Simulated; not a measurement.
# Mn2As2, HSE06: a self-consistent calculation at fixed positions

Program: an electronic-structure code (development build), plane waves with its own PAW datasets. The cell is strained, with displaced atoms. It was generated, and needn't be a real material.

## Input

Lengths are in Å, energies in eV and positions fractional. Keys for the starting density, mixing and convergence are left out.

```yaml
crystal:
  lattice:
    - [1.857347, 3.238701, 0.000749]
    - [-1.835668, 3.226185, -0.064396]
    - [0.099929, -0.056368, 5.396052]
  atoms:
    - { symbol: Mn, position: [0.003436, 0.022926, 0.992679], spin: 4.5 }
    - { symbol: Mn, position: [0.035052, 0.976001, 0.485452], spin: 4.5 }
    - { symbol: As, position: [0.287769, 0.354923, 0.255994] }
    - { symbol: As, position: [0.649244, 0.676791, 0.732992] }
kpoints:
  mp_grid: { grid: [6, 6, 4], shift: [0, 0, 0] }
magnetization:
  spin_polarized: true
scf:
  occupations: { method: fermi_dirac }
hamiltonian:
  pseudopotentials: { kind: paw }
  xc: hse06
basis:
  ecutwfc: 420
```

## Result

- Free energy: -17511.3894 eV per cell, -4377.8473 eV per atom (its zero depends on the PAW datasets)
- Energy extrapolated to zero smearing: -17511.3690 eV per cell
- Valence electrons: 60
- k-points at the start of the run: 76
- Spin: collinear
- Total spin moment of the cell: about 7.4 μB

Electrons near each atom are the smooth valence density's integral over a sphere (radii in Å: Mn 1.40, As 1.40). The spheres may overlap, only waves up to 11 Å⁻¹ are summed, and the values aren't ionic charges. The spin moments are the program's own, from other spheres that don't overlap.

| Atom | Electrons | Spin moment, μB |
|---|---|---|
| Mn 1 | 14.44 | 3.84 |
| Mn 2 | 14.66 | 3.61 |
| As 3 | 14.40 | -0.16 |
| As 4 | 14.33 | -0.18 |

Long-wave Fourier components of the smooth valence density, as its integral over the cell times exp(-iG·r), in electrons:

| h k l | d, Å | Re | Im |
|---|---|---|---|
| 0 0 1 | 5.393 | -1.85 | -0.66 |
| 1 1 0 | 3.232 | 10.0 | -3.67 |
| 1 0 0 | 3.215 | 12.6 | -4.36 |
| 0 1 0 | 3.195 | 10.2 | 1.19 |
| 0 1 -1 | 2.800 | 16.6 | -4.75 |
| 1 1 -1 | 2.797 | -15.4 | -1.48 |
| 1 0 1 | 2.788 | -16.2 | -2.34 |
| 1 1 1 | 2.748 | 16.3 | 0.80 |
| 1 0 -1 | 2.736 | 17.8 | 5.23 |
| 0 1 1 | 2.700 | -14.8 | -2.31 |
| 0 0 2 | 2.696 | 0.57 | 1.36 |
| 0 1 -2 | 2.104 | 21.5 | -3.07 |
| 1 1 -2 | 2.092 | 25.0 | -3.70 |
| 1 0 2 | 2.088 | 23.5 | 2.41 |

This state isn't known to be the ground state.
